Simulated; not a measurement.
# Rh3Pa, r2SCANh: a self-consistent calculation at fixed positions

Program: an electronic-structure code (development build), plane waves with its own PAW datasets. The cell is a crystal's, with a point defect. It was generated, and needn't be a real material.

## Input

Lengths are in Å, energies in eV and positions fractional. Keys for the starting density, mixing and convergence are left out.

```yaml
crystal:
  lattice:
    - [4.020302, 0.000908, -0.006591]
    - [0.000908, 4.031543, 0.000271]
    - [-0.006591, 0.000271, 4.02161]
  atoms:
    - { symbol: Rh, position: [0.01682, 0.507929, 0.48325], spin: 1.0 }
    - { symbol: Pa, position: [0.455468, 0.012085, 0.494323] }
    - { symbol: Rh, position: [0.494294, 0.501231, 0.021365], spin: 1.0 }
    - { symbol: Rh, position: [0.999105, 0.017751, 0.996416], spin: 1.0 }
kpoints:
  mp_grid: { grid: [3, 3, 3], shift: [0, 0, 0] }
magnetization:
  spin_polarized: true
scf:
  occupations: { method: fermi_dirac, width: 0.0176 }
hamiltonian:
  pseudopotentials: { kind: paw }
  xc: r2scanh
basis:
  ecutwfc: 500
```

## Result

The hybrid ran on the mesh above. Its free energy and density were then corrected to a 5×5×5 mesh, by adding the change that an r2SCAN run showed between the two meshes.

- Free energy: -32903.2064 eV per cell, -8225.8016 eV per atom (its zero depends on the PAW datasets)
- Valence electrons: 64
- k-points at the start of the run: 14
- Spin: collinear
- Total spin moment of the cell: about 0.1 μB

Electrons near each atom are the smooth valence density's integral over a sphere (radii in Å: Rh 1.40, Pa 1.40). The spheres may overlap, only waves up to 11 Å⁻¹ are summed, and the values aren't ionic charges. The spin moments are the program's own, from other spheres that don't overlap.

| Atom | Electrons | Spin moment, μB |
|---|---|---|
| Rh 1 | 16.55 | 0.02 |
| Pa 2 | 9.94 | 0.02 |
| Rh 3 | 16.51 | 0.00 |
| Rh 4 | 16.52 | 0.00 |

Long-wave Fourier components of the smooth valence density, as its integral over the cell times exp(-iG·r), in electrons:

| h k l | d, Å | Re | Im |
|---|---|---|---|
| 0 1 0 | 4.032 | -6.05 | -1.25 |
| 0 0 1 | 4.022 | 5.92 | -3.09 |
| 1 0 0 | 4.020 | 6.17 | -3.79 |
| 1 0 -1 | 2.848 | -5.84 | 1.26 |
| 0 1 1 | 2.847 | 6.15 | 1.28 |
| 1 1 0 | 2.847 | 6.25 | -0.07 |
| 0 1 -1 | 2.847 | 6.00 | -3.77 |
| 1 -1 0 | 2.846 | 6.30 | 0.72 |
| 1 0 1 | 2.839 | -6.26 | 2.67 |
| 1 1 -1 | 2.326 | 26.7 | -1.43 |
| 1 -1 -1 | 2.326 | 26.8 | 1.70 |
| 1 1 1 | 2.321 | 27.0 | -1.38 |
| 1 -1 1 | 2.321 | 26.8 | 1.75 |
| 0 2 0 | 2.016 | 21.5 | -2.50 |

This state isn't known to be the ground state.
